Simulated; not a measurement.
# Bi2O4YbBr, PBE: a self-consistent calculation at fixed positions

Program: an electronic-structure code (development build), plane waves with its own PAW datasets. The cell is a known structure type with other elements put in, at an estimated volume. It was generated, and needn't be a real material.

## Input

Lengths are in Å, energies in eV and positions fractional. Keys for the starting density, mixing and convergence are left out.

```yaml
crystal:
  lattice:
    - [3.890939, 0.0, 0.0]
    - [0.0, 3.890939, 0.0]
    - [0.0, 0.0, 9.202382]
  atoms:
    - { symbol: Bi, position: [0.5, 0.5, 0.7284] }
    - { symbol: Bi, position: [0.5, 0.5, 0.2716] }
    - { symbol: O, position: [0.5, 0.0, 0.847] }
    - { symbol: O, position: [0.0, 0.5, 0.847] }
    - { symbol: O, position: [0.5, 0.0, 0.153] }
    - { symbol: O, position: [0.0, 0.5, 0.153] }
    - { symbol: Yb, position: [0.0, 0.0, 0.0] }
    - { symbol: Br, position: [0.0, 0.0, 0.5] }
kpoints:
  mp_grid: { grid: [5, 5, 2], shift: [0.0, 0.0, 0.0] }
magnetization:
  spin_polarized: false
scf:
  occupations: { method: fermi_dirac, width: 0.016 }
  lower_state_search: "off"
hamiltonian:
  pseudopotentials: { kind: paw }
  xc: pbe
basis:
  ecutwfc: 420
```

## Result

- Free energy: -43645.1127 eV per cell, -5455.6391 eV per atom (its zero depends on the PAW datasets)
- Energy extrapolated to zero smearing: -43645.1025 eV per cell
- Valence electrons: 85
- k-points at the start of the run: 12
- Spin: not polarised

Electrons near each atom are the smooth valence density's integral over a sphere (radii in Å: Bi 1.40, O 0.95, Yb 1.40, Br 1.40). The spheres may overlap, only waves up to 11 Å⁻¹ are summed, and the values aren't ionic charges.

| Atom | Electrons |
|---|---|
| Bi 1 | 12.74 |
| Bi 2 | 12.74 |
| O 3 | 5.67 |
| O 4 | 5.67 |
| O 5 | 5.67 |
| O 6 | 5.67 |
| Yb 7 | 21.97 |
| Br 8 | 6.07 |

Long-wave Fourier components of the smooth valence density, as its integral over the cell times exp(-iG·r), in electrons:

| h k l | d, Å | Re | Im |
|---|---|---|---|
| 0 0 1 | 9.202 | 26.0 | 0.00 |
| 0 0 2 | 4.601 | -3.75 | 0.00 |
| 0 1 0 | 3.891 | 3.31 | 0.00 |
| 1 0 0 | 3.891 | 3.31 | 0.00 |
| 0 1 1 | 3.584 | 16.8 | 0.00 |
| 0 1 -1 | 3.584 | 16.8 | 0.00 |
| 1 0 1 | 3.584 | 16.8 | 0.00 |
| 1 0 -1 | 3.584 | 16.8 | 0.00 |
| 0 0 3 | 3.067 | 2.26 | 0.00 |
| 0 1 2 | 2.971 | 34.0 | 0.00 |
| 0 1 -2 | 2.971 | 34.0 | 0.00 |
| 1 0 2 | 2.971 | 34.0 | 0.00 |
| 1 0 -2 | 2.971 | 34.0 | 0.00 |
| 1 1 0 | 2.751 | 15.1 | 0.00 |

This state isn't known to be the ground state.
